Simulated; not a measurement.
# O10Na2V4, PBE +U: a self-consistent calculation at fixed positions

Program: an electronic-structure code (development build), plane waves with its own PAW datasets. The cell matches entry 1521530 of the Crystallography Open Database, at 1.012 times its volume per atom.

## Input

Lengths are in Å, energies in eV and positions fractional. Keys for the starting density, mixing and convergence are left out.

```yaml
crystal:
  lattice:
    - [11.33965953, 0.0, 0.0]
    - [0.0, 3.62827748, 0.0]
    - [0.0, 0.0, 4.7019545]
  atoms:
    - { symbol: O, position: [0.25, 0.25, 0.987] }
    - { symbol: O, position: [0.75, 0.75, 0.013] }
    - { symbol: O, position: [0.9259, 0.25, 0.014] }
    - { symbol: O, position: [0.5741, 0.25, 0.014] }
    - { symbol: O, position: [0.4259, 0.75, 0.986] }
    - { symbol: O, position: [0.0741, 0.75, 0.986] }
    - { symbol: Na, position: [0.75, 0.25, 0.36] }
    - { symbol: Na, position: [0.25, 0.75, 0.64] }
    - { symbol: V, position: [0.0983, 0.25, 0.1111], spin: 2.0 }
    - { symbol: V, position: [0.4017, 0.25, 0.1111], spin: 2.0 }
    - { symbol: V, position: [0.5983, 0.75, 0.8889], spin: 2.0 }
    - { symbol: V, position: [0.9017, 0.75, 0.8889], spin: 2.0 }
    - { symbol: O, position: [0.1116, 0.25, 0.458] }
    - { symbol: O, position: [0.3884, 0.25, 0.458] }
    - { symbol: O, position: [0.6116, 0.75, 0.542] }
    - { symbol: O, position: [0.8884, 0.75, 0.542] }
kpoints:
  mp_grid: { grid: [2, 5, 4], shift: [0.5, 0.0, 0.0] }
magnetization:
  spin_polarized: true
scf:
  occupations: { method: fermi_dirac }
  lower_state_search: "off"
hamiltonian:
  pseudopotentials: { kind: paw }
  xc: pbe
  hubbard:
    projectors: all-electron-ortho-atomic
    sites: [{ species: V, l: d, u_eff: 2.87 }]
basis:
  ecutwfc: 420
```

## Result

- Free energy: -20297.7707 eV per cell, -1268.6107 eV per atom (its zero depends on the PAW datasets)
- Energy extrapolated to zero smearing: -20297.7508 eV per cell
- Valence electrons: 130
- k-points at the start of the run: 9
- Spin: collinear
- Total spin moment of the cell: about 2.0 μB

Electrons near each atom are the smooth valence density's integral over a sphere (radii in Å: O 0.95, Na 1.40, V 1.40). The spheres may overlap, only waves up to 11 Å⁻¹ are summed, and the values aren't ionic charges. The spin moments are the program's own, from other spheres that don't overlap.

| Atom | Electrons | Spin moment, μB |
|---|---|---|
| O 1 | 5.76 | -0.13 |
| O 2 | 5.76 | -0.13 |
| O 3 | 5.77 | -0.02 |
| O 4 | 5.77 | -0.02 |
| O 5 | 5.77 | -0.02 |
| O 6 | 5.77 | -0.02 |
| Na 7 | 8.30 | 0.00 |
| Na 8 | 8.30 | 0.00 |
| V 9 | 13.93 | 0.44 |
| V 10 | 13.93 | 0.44 |
| V 11 | 13.93 | 0.44 |
| V 12 | 13.93 | 0.44 |
| O 13 | 5.69 | -0.06 |
| O 14 | 5.69 | -0.06 |
| O 15 | 5.69 | -0.06 |
| O 16 | 5.69 | -0.06 |

Long-wave Fourier components of the smooth valence density, as its integral over the cell times exp(-iG·r), in electrons:

| h k l | d, Å | Re | Im |
|---|---|---|---|
| 2 0 0 | 5.670 | 4.43 | 0.00 |
| 0 0 1 | 4.702 | 33.2 | 0.00 |
| 1 0 1 | 4.343 | -5.15 | 0.00 |
| 1 0 -1 | 4.343 | 5.15 | 0.00 |
| 2 0 1 | 3.619 | 16.9 | 0.00 |
| 2 0 -1 | 3.619 | 16.9 | 0.00 |
| 1 1 0 | 3.456 | -20.1 | 0.00 |
| 1 -1 0 | 3.456 | 20.1 | 0.00 |
| 3 0 1 | 2.946 | -33.4 | 0.00 |
| 3 0 -1 | 2.946 | 33.4 | 0.00 |
| 0 1 1 | 2.873 | -36.1 | 0.00 |
| 0 1 -1 | 2.873 | 36.1 | 0.00 |
| 4 0 0 | 2.835 | -24.0 | 0.00 |
| 1 1 1 | 2.784 | -12.2 | 0.00 |

This state isn't known to be the ground state.
